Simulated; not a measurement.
# Sr2GaTaO6, r2SCAN: a self-consistent calculation at fixed positions

Program: an electronic-structure code (development build), plane waves with its own PAW datasets. The cell is a slab in vacuum. It was generated, and needn't be a real material.

## Input

Lengths are in Å, energies in eV and positions fractional. Keys for the starting density, mixing and convergence are left out.

```yaml
crystal:
  lattice:
    - [5.589329, 0.0, 0.0]
    - [2.800661, -4.837624, 0.0]
    - [0.0, 0.0, 12.04981]
  atoms:
    - { symbol: Sr, position: [0.045982, 0.039519, 0.225287] }
    - { symbol: Sr, position: [0.702718, 0.675573, 0.064618] }
    - { symbol: Ga, position: [0.759394, 0.692373, 0.339984] }
    - { symbol: Ta, position: [0.406644, 0.331611, 0.151194] }
    - { symbol: O, position: [0.708638, 0.207319, 0.037257] }
    - { symbol: O, position: [0.016355, 0.552977, 0.227958] }
    - { symbol: O, position: [0.193321, 0.207878, 0.051064] }
    - { symbol: O, position: [0.219328, 0.735164, 0.057947] }
    - { symbol: O, position: [0.586066, 0.514512, 0.252507] }
    - { symbol: O, position: [0.505825, 0.029702, 0.232911] }
kpoints:
  mp_grid: { grid: [4, 4, 1], shift: [0.0, 0.0, 0.0] }
magnetization:
  spin_polarized: false
scf:
  occupations: { method: gaussian, width: 0.1314 }
  lower_state_search: "off"
hamiltonian:
  pseudopotentials: { kind: paw }
  xc: r2scan
basis:
  ecutwfc: 500
```

## Result

- Free energy: -24261.5447 eV per cell, -2426.1545 eV per atom (its zero depends on the PAW datasets)
- Energy extrapolated to zero smearing: -24261.4997 eV per cell
- Valence electrons: 82
- k-points at the start of the run: 10
- Spin: not polarised

Electrons near each atom are the smooth valence density's integral over a sphere (radii in Å: Sr 1.40, Ga 1.40, Ta 1.40, O 0.95). The spheres may overlap, only waves up to 11 Å⁻¹ are summed, and the values aren't ionic charges.

| Atom | Electrons |
|---|---|
| Sr 1 | 8.06 |
| Sr 2 | 8.04 |
| Ga 3 | 12.32 |
| Ta 4 | 11.83 |
| O 5 | 5.57 |
| O 6 | 5.77 |
| O 7 | 5.56 |
| O 8 | 5.50 |
| O 9 | 5.70 |
| O 10 | 5.86 |

Long-wave Fourier components of the smooth valence density, as its integral over the cell times exp(-iG·r), in electrons:

| h k l | d, Å | Re | Im |
|---|---|---|---|
| 0 0 1 | 12.050 | 28.9 | -56.5 |
| 0 0 2 | 6.025 | -13.1 | -20.0 |
| 1 1 0 | 4.842 | -10.4 | -0.74 |
| 0 1 0 | 4.838 | -7.85 | 2.55 |
| 1 0 0 | 4.837 | -5.77 | 7.52 |
| 1 1 1 | 4.493 | 5.49 | 13.3 |
| 1 1 -1 | 4.493 | 5.78 | -5.87 |
| 0 1 1 | 4.489 | 3.17 | -3.40 |
| 0 1 -1 | 4.489 | -3.10 | -16.0 |
| 1 0 1 | 4.489 | 2.06 | -3.83 |
| 1 0 -1 | 4.489 | -9.55 | -12.1 |
| 0 0 3 | 4.017 | 7.32 | -1.26 |
| 1 1 2 | 3.774 | 13.5 | -7.18 |
| 1 1 -2 | 3.774 | -1.47 | 6.47 |

This state isn't known to be the ground state.
